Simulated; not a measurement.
# O8InB2Rb, r2SCAN: a self-consistent calculation at fixed positions

Program: an electronic-structure code (development build), plane waves with its own PAW datasets. The cell is a known structure type with other elements put in, at an estimated volume. It was generated, and needn't be a real material.

## Input

Lengths are in Å, energies in eV and positions fractional. Keys for the starting density, mixing and convergence are left out.

```yaml
crystal:
  lattice:
    - [5.572455, 0.0, 0.0]
    - [-2.786228, 4.82589, 0.0]
    - [0.0, 0.0, 7.249917]
  atoms:
    - { symbol: O, position: [0.3333, 0.6667, 0.5] }
    - { symbol: O, position: [0.6667, 0.3333, 0.5] }
    - { symbol: In, position: [0.0, 0.0, 0.0] }
    - { symbol: B, position: [0.3333, 0.6667, 0.244] }
    - { symbol: B, position: [0.6667, 0.3333, 0.756] }
    - { symbol: O, position: [0.16, 0.84, 0.19] }
    - { symbol: O, position: [0.16, 0.32, 0.19] }
    - { symbol: O, position: [0.68, 0.84, 0.19] }
    - { symbol: O, position: [0.84, 0.16, 0.81] }
    - { symbol: O, position: [0.32, 0.16, 0.81] }
    - { symbol: O, position: [0.84, 0.68, 0.81] }
    - { symbol: Rb, position: [0.0, 0.0, 0.5] }
kpoints:
  mp_grid: { grid: [4, 4, 3], shift: [0.0, 0.0, 0.0] }
magnetization:
  spin_polarized: false
scf:
  occupations: { method: fermi_dirac }
  lower_state_search: "off"
hamiltonian:
  pseudopotentials: { kind: paw }
  xc: r2scan
basis:
  ecutwfc: 500
```

## Result

- Free energy: -13733.3632 eV per cell, -1144.4469 eV per atom (its zero depends on the PAW datasets)
- Energy extrapolated to zero smearing: -13733.0368 eV per cell
- Valence electrons: 76
- k-points at the start of the run: 17
- Spin: not polarised

Electrons near each atom are the smooth valence density's integral over a sphere (radii in Å: O 0.95, In 1.40, B 1.15, Rb 1.40). The spheres may overlap, only waves up to 11 Å⁻¹ are summed, and the values aren't ionic charges.

| Atom | Electrons |
|---|---|
| O 1 | 5.25 |
| O 2 | 5.25 |
| In 3 | 11.86 |
| B 4 | 2.63 |
| B 5 | 2.63 |
| O 6 | 5.51 |
| O 7 | 5.51 |
| O 8 | 5.51 |
| O 9 | 5.51 |
| O 10 | 5.51 |
| O 11 | 5.51 |
| Rb 12 | 7.53 |

Long-wave Fourier components of the smooth valence density, as its integral over the cell times exp(-iG·r), in electrons:

| h k l | d, Å | Re | Im |
|---|---|---|---|
| 0 0 1 | 7.250 | 5.16 | 0.00 |
| 0 1 0 | 4.826 | 16.1 | 0.00 |
| 1 0 0 | 4.826 | 16.1 | 0.00 |
| 1 -1 0 | 4.826 | 16.1 | 0.00 |
| 0 1 1 | 4.017 | 20.9 | 0.00 |
| 0 1 -1 | 4.017 | 0.74 | 0.00 |
| 1 0 1 | 4.017 | 0.74 | 0.00 |
| 1 0 -1 | 4.017 | 20.9 | 0.00 |
| 1 -1 1 | 4.017 | 20.9 | 0.00 |
| 1 -1 -1 | 4.017 | 0.75 | 0.00 |
| 0 0 2 | 3.625 | -0.91 | 0.00 |
| 0 1 2 | 2.898 | 8.70 | 0.00 |
| 0 1 -2 | 2.898 | -0.79 | 0.00 |
| 1 0 2 | 2.898 | -0.79 | 0.00 |

This state isn't known to be the ground state.
